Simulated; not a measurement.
# Sr2H2I2, PBE: a self-consistent calculation at fixed positions

Program: an electronic-structure code (development build), plane waves with its own PAW datasets. The cell is strained, with displaced atoms. It was generated, and needn't be a real material.

## Input

Lengths are in Å, energies in eV and positions fractional. Keys for the starting density, mixing and convergence are left out.

```yaml
crystal:
  lattice:
    - [4.466422, -0.174016, -0.001036]
    - [-0.174016, 4.058137, -0.096857]
    - [-0.002004, -0.187243, 8.472734]
  atoms:
    - { symbol: Sr, position: [0.968335, 0.503298, 0.213854] }
    - { symbol: Sr, position: [0.480954, 0.975661, 0.802778] }
    - { symbol: H, position: [0.010673, 0.989321, 0.985508] }
    - { symbol: H, position: [0.541085, 0.477452, 0.002764] }
    - { symbol: I, position: [0.981561, 0.528986, 0.707317] }
    - { symbol: I, position: [0.502938, 0.986096, 0.280786] }
kpoints:
  mp_grid: { grid: [4, 5, 2], shift: [0.0, 0.0, 0.5] }
magnetization:
  spin_polarized: false
scf:
  occupations: { method: methfessel_paxton, width: 0.0913 }
  lower_state_search: "off"
hamiltonian:
  pseudopotentials: { kind: paw }
  xc: pbe
basis:
  ecutwfc: 420
```

## Result

- Free energy: -22150.6683 eV per cell, -3691.7781 eV per atom (its zero depends on the PAW datasets)
- Energy extrapolated to zero smearing: -22150.6683 eV per cell
- Valence electrons: 56
- k-points at the start of the run: 20
- Spin: not polarised

Electrons near each atom are the smooth valence density's integral over a sphere (radii in Å: Sr 1.40, H 0.66, I 1.40). The spheres may overlap, only waves up to 11 Å⁻¹ are summed, and the values aren't ionic charges.

| Atom | Electrons |
|---|---|
| Sr 1 | 8.09 |
| Sr 2 | 8.09 |
| H 3 | 0.60 |
| H 4 | 0.61 |
| I 5 | 15.25 |
| I 6 | 15.26 |

Long-wave Fourier components of the smooth valence density, as its integral over the cell times exp(-iG·r), in electrons:

| h k l | d, Å | Re | Im |
|---|---|---|---|
| 0 0 1 | 8.466 | -0.26 | -0.42 |
| 1 0 0 | 4.455 | -0.13 | 2.49 |
| 0 0 2 | 4.233 | -31.7 | -0.44 |
| 0 1 0 | 4.045 | 0.09 | 4.37 |
| 1 0 -1 | 3.948 | -2.20 | -12.9 |
| 1 0 1 | 3.937 | -0.76 | 12.5 |
| 0 1 -1 | 3.717 | 3.18 | 11.4 |
| 0 1 1 | 3.586 | -0.40 | -12.3 |
| 1 -1 0 | 3.125 | -28.5 | -3.30 |
| 1 0 -2 | 3.074 | -1.03 | 12.6 |
| 1 0 2 | 3.063 | 1.62 | -15.5 |
| 0 1 -2 | 2.994 | -0.47 | -17.1 |
| 1 -1 1 | 2.963 | 6.29 | 0.60 |
| 1 -1 -1 | 2.900 | 0.74 | -0.65 |

This state isn't known to be the ground state.
